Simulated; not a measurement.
# H2In2Sr, a composed functional: a self-consistent calculation at fixed positions

Program: an electronic-structure code (development build), plane waves with its own PAW datasets. The cell is a known structure type with other elements put in, then strained and with its atoms displaced. It was generated, and needn't be a real material.

## Input

Lengths are in Å, energies in eV and positions fractional. Keys for the starting density, mixing and convergence are left out.

```yaml
crystal:
  lattice:
    - [2.399267, 4.280193, 0.009732]
    - [-2.501197, 4.339043, -0.051797]
    - [0.064195, -0.025339, 5.05297]
  atoms:
    - { symbol: H, position: [0.322316, 0.353343, 0.081186] }
    - { symbol: H, position: [0.668022, 0.653321, 0.883084] }
    - { symbol: In, position: [0.331888, 0.333827, 0.450727] }
    - { symbol: In, position: [0.667472, 0.660474, 0.534331] }
    - { symbol: Sr, position: [0.99564, 0.993566, 0.001935] }
kpoints:
  mp_grid: { grid: [4, 4, 4], shift: [0.0, 0.5, 0.5] }
magnetization:
  spin_polarized: false
scf:
  occupations: { method: fermi_dirac }
  lower_state_search: "off"
hamiltonian:
  pseudopotentials: { kind: paw }
  xc: { exchange: { rpw86: 0.11, pbe: 0.89 }, correlation: pbe }
basis:
  ecutwfc: 420
```

## Result

- Free energy: -14787.6004 eV per cell, -2957.5201 eV per atom (its zero depends on the PAW datasets)
- Energy extrapolated to zero smearing: -14787.5966 eV per cell
- Valence electrons: 38
- k-points at the start of the run: 32
- Spin: not polarised

Electrons near each atom are the smooth valence density's integral over a sphere (radii in Å: H 0.66, In 1.40, Sr 1.40). The spheres may overlap, only waves up to 11 Å⁻¹ are summed, and the values aren't ionic charges.

| Atom | Electrons |
|---|---|
| H 1 | 0.63 |
| H 2 | 0.66 |
| In 3 | 11.57 |
| In 4 | 11.61 |
| Sr 5 | 7.93 |

Long-wave Fourier components of the smooth valence density, as its integral over the cell times exp(-iG·r), in electrons:

| h k l | d, Å | Re | Im |
|---|---|---|---|
| 0 0 1 | 5.052 | -11.7 | -0.89 |
| 1 1 0 | 4.309 | -3.91 | 0.24 |
| 0 1 0 | 4.302 | -4.74 | 0.10 |
| 1 0 0 | 4.216 | -4.04 | 0.13 |
| 0 1 -1 | 3.320 | 16.9 | -0.07 |
| 1 1 -1 | 3.293 | 7.71 | 0.45 |
| 1 0 1 | 3.264 | 7.76 | 0.08 |
| 1 1 1 | 3.263 | 16.5 | 1.07 |
| 0 1 1 | 3.233 | 8.00 | 0.30 |
| 1 0 -1 | 3.210 | 16.3 | -0.33 |
| 0 0 2 | 2.526 | 15.1 | 1.05 |
| 1 2 0 | 2.504 | 17.3 | 0.85 |
| 2 1 0 | 2.453 | 16.9 | 0.65 |
| 1 -1 0 | 2.449 | 16.9 | -0.18 |

This state isn't known to be the ground state.
